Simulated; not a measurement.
# Se2Bi2Te, PBE: a self-consistent calculation at fixed positions

Program: an electronic-structure code (development build), plane waves with its own PAW datasets. The cell is a crystal's, with a point defect. It was generated, and needn't be a real material.

## Input

Lengths are in Å, energies in eV and positions fractional. Keys for the starting density, mixing and convergence are left out.

```yaml
crystal:
  lattice:
    - [4.025227, 0.022292, -0.025368]
    - [-1.993308, 3.508532, 0.044566]
    - [-2.065079, 1.247559, 9.666107]
  atoms:
    - { symbol: Se, position: [0.399792, 0.536381, 0.197788] }
    - { symbol: Bi, position: [0.616277, 0.428981, 0.80211] }
    - { symbol: Bi, position: [0.229552, 0.817951, 0.620486] }
    - { symbol: Se, position: [0.816481, 0.220568, 0.377025] }
    - { symbol: Te, position: [0.979339, 0.014653, 0.984876] }
kpoints:
  mp_grid: { grid: [5, 5, 2], shift: [0.0, 0.0, 0.5] }
magnetization:
  spin_polarized: false
scf:
  occupations: { method: cold, width: 0.018 }
  lower_state_search: "off"
hamiltonian:
  pseudopotentials: { kind: paw }
  xc: pbe
basis:
  ecutwfc: 420
```

## Result

- Free energy: -42709.4782 eV per cell, -8541.8956 eV per atom (its zero depends on the PAW datasets)
- Energy extrapolated to zero smearing: -42709.4782 eV per cell
- Valence electrons: 78
- k-points at the start of the run: 25
- Spin: not polarised

Electrons near each atom are the smooth valence density's integral over a sphere (radii in Å: Se 1.40, Bi 1.40, Te 1.40). The spheres may overlap, only waves up to 11 Å⁻¹ are summed, and the values aren't ionic charges.

| Atom | Electrons |
|---|---|
| Se 1 | 14.69 |
| Bi 2 | 13.04 |
| Bi 3 | 12.87 |
| Se 4 | 14.70 |
| Te 5 | 14.10 |

Long-wave Fourier components of the smooth valence density, as its integral over the cell times exp(-iG·r), in electrons:

| h k l | d, Å | Re | Im |
|---|---|---|---|
| 0 0 1 | 9.641 | 3.25 | -1.05 |
| 0 0 2 | 4.821 | -6.27 | 3.26 |
| 0 1 0 | 3.486 | -3.24 | -5.49 |
| 1 0 0 | 3.484 | 0.08 | 2.26 |
| 1 -1 -1 | 3.460 | 2.22 | 2.62 |
| 0 1 1 | 3.434 | -7.53 | 6.06 |
| 1 0 -1 | 3.413 | -0.44 | -1.25 |
| 1 -1 0 | 3.366 | 3.90 | 4.78 |
| 0 0 3 | 3.214 | 6.19 | 2.42 |
| 1 -1 -2 | 3.158 | 1.69 | 4.31 |
| 1 0 1 | 3.156 | 1.89 | 0.73 |
| 0 1 -1 | 3.142 | 6.73 | -3.85 |
| 0 1 2 | 3.031 | 45.2 | 2.62 |
| 1 0 -2 | 3.004 | 45.9 | -5.04 |

This state isn't known to be the ground state.
